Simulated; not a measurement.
# Si2La2, a composed functional: a self-consistent calculation at fixed positions

Program: an electronic-structure code (development build), plane waves with its own PAW datasets. The cell is a known structure type with other elements put in, at an estimated volume. It was generated, and needn't be a real material.

## Input

Lengths are in Å, energies in eV and positions fractional. Keys for the starting density, mixing and convergence are left out.

```yaml
crystal:
  lattice:
    - [3.367468, 0.0, 0.0]
    - [-1.683734, 2.916315, 0.0]
    - [0.0, 0.0, 8.323539]
  atoms:
    - { symbol: Si, position: [0.3333, 0.6667, 0.25] }
    - { symbol: Si, position: [0.6666, 0.3333, 0.75] }
    - { symbol: La, position: [0.0, 0.0, 0.0] }
    - { symbol: La, position: [0.0, 0.0, 0.5] }
kpoints:
  mp_grid: { grid: [6, 6, 2], shift: [0.0, 0.0, 0.5] }
magnetization:
  spin_polarized: false
scf:
  occupations: { method: fermi_dirac }
  lower_state_search: "off"
hamiltonian:
  pseudopotentials: { kind: paw }
  xc: { exchange: { pbe: 0.35, slater: 0.65 }, correlation: pbe }
basis:
  ecutwfc: 420
```

## Result

- Free energy: -13407.4716 eV per cell, -3351.8679 eV per atom (its zero depends on the PAW datasets)
- Energy extrapolated to zero smearing: -13407.4079 eV per cell
- Valence electrons: 30
- k-points at the start of the run: 13
- Spin: not polarised

Electrons near each atom are the smooth valence density's integral over a sphere (radii in Å: Si 1.40, La 1.40). The spheres may overlap, only waves up to 11 Å⁻¹ are summed, and the values aren't ionic charges.

| Atom | Electrons |
|---|---|
| Si 1 | 3.38 |
| Si 2 | 3.38 |
| La 3 | 8.60 |
| La 4 | 8.60 |

Long-wave Fourier components of the smooth valence density, as its integral over the cell times exp(-iG·r), in electrons:

| h k l | d, Å | Re | Im |
|---|---|---|---|
| 0 0 2 | 4.162 | 8.40 | 0.00 |
| 0 1 0 | 2.916 | 6.65 | 0.00 |
| 1 0 0 | 2.916 | 6.65 | 0.00 |
| 1 -1 0 | 2.916 | 6.65 | 0.00 |
| 0 1 1 | 2.752 | 1.41 | 0.00 |
| 0 1 -1 | 2.752 | -1.41 | 0.00 |
| 1 0 1 | 2.752 | -1.41 | 0.00 |
| 1 0 -1 | 2.752 | 1.41 | 0.00 |
| 1 -1 1 | 2.752 | 1.41 | 0.00 |
| 1 -1 -1 | 2.752 | -1.41 | 0.00 |
| 0 1 2 | 2.388 | 5.22 | 0.00 |
| 0 1 -2 | 2.388 | 5.22 | 0.00 |
| 1 0 2 | 2.388 | 5.22 | 0.00 |
| 1 0 -2 | 2.388 | 5.22 | 0.00 |

This state isn't known to be the ground state.
